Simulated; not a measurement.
# Rb2Au2Se2, PBE: a self-consistent calculation at fixed positions

Program: an electronic-structure code (development build), plane waves with its own PAW datasets. The cell is a known structure type with other elements put in, at an estimated volume. It was generated, and needn't be a real material.

## Input

Lengths are in Å, energies in eV and positions fractional. Keys for the starting density, mixing and convergence are left out.

```yaml
crystal:
  lattice:
    - [3.434868, 4.200587, 0.0]
    - [3.434868, -4.200587, 0.0]
    - [0.0, 0.0, -6.825242]
  atoms:
    - { symbol: Rb, position: [0.3753, 0.6247, 0.75] }
    - { symbol: Rb, position: [0.6247, 0.3753, 0.25] }
    - { symbol: Au, position: [0.0, 0.0, 0.0] }
    - { symbol: Au, position: [0.0, 0.0, 0.5] }
    - { symbol: Se, position: [0.8, 0.2, 0.75] }
    - { symbol: Se, position: [0.2, 0.8, 0.25] }
kpoints:
  mp_grid: { grid: [4, 4, 3], shift: [0.0, 0.0, 0.5] }
magnetization:
  spin_polarized: false
scf:
  occupations: { method: methfessel_paxton, width: 0.1818 }
  lower_state_search: "off"
hamiltonian:
  pseudopotentials: { kind: paw }
  xc: pbe
basis:
  ecutwfc: 420
```

## Result

- Free energy: -43775.9499 eV per cell, -7295.9916 eV per atom (its zero depends on the PAW datasets)
- Energy extrapolated to zero smearing: -43775.9499 eV per cell
- Valence electrons: 88
- k-points at the start of the run: 14
- Spin: not polarised

Electrons near each atom are the smooth valence density's integral over a sphere (radii in Å: Rb 1.40, Au 1.40, Se 1.40). The spheres may overlap, only waves up to 11 Å⁻¹ are summed, and the values aren't ionic charges.

| Atom | Electrons |
|---|---|
| Rb 1 | 7.45 |
| Rb 2 | 7.45 |
| Au 3 | 17.93 |
| Au 4 | 17.93 |
| Se 5 | 15.22 |
| Se 6 | 15.22 |

Long-wave Fourier components of the smooth valence density, as its integral over the cell times exp(-iG·r), in electrons:

| h k l | d, Å | Re | Im |
|---|---|---|---|
| 0 1 0 | 5.318 | 31.5 | 0.00 |
| 1 0 0 | 5.318 | 31.5 | 0.00 |
| 1 -1 0 | 4.201 | 8.24 | 0.00 |
| 0 1 1 | 4.195 | 16.5 | 0.00 |
| 0 1 -1 | 4.195 | -16.5 | 0.00 |
| 1 0 1 | 4.195 | -16.5 | 0.00 |
| 1 0 -1 | 4.195 | 16.5 | 0.00 |
| 1 -1 1 | 3.577 | -24.2 | 0.00 |
| 1 -1 -1 | 3.577 | 24.2 | 0.00 |
| 1 1 0 | 3.435 | 59.0 | 0.00 |
| 0 0 2 | 3.413 | -7.43 | 0.00 |
| 0 1 2 | 2.872 | 21.7 | 0.00 |
| 0 1 -2 | 2.872 | 21.7 | 0.00 |
| 1 0 2 | 2.872 | 21.7 | 0.00 |

This state isn't known to be the ground state.
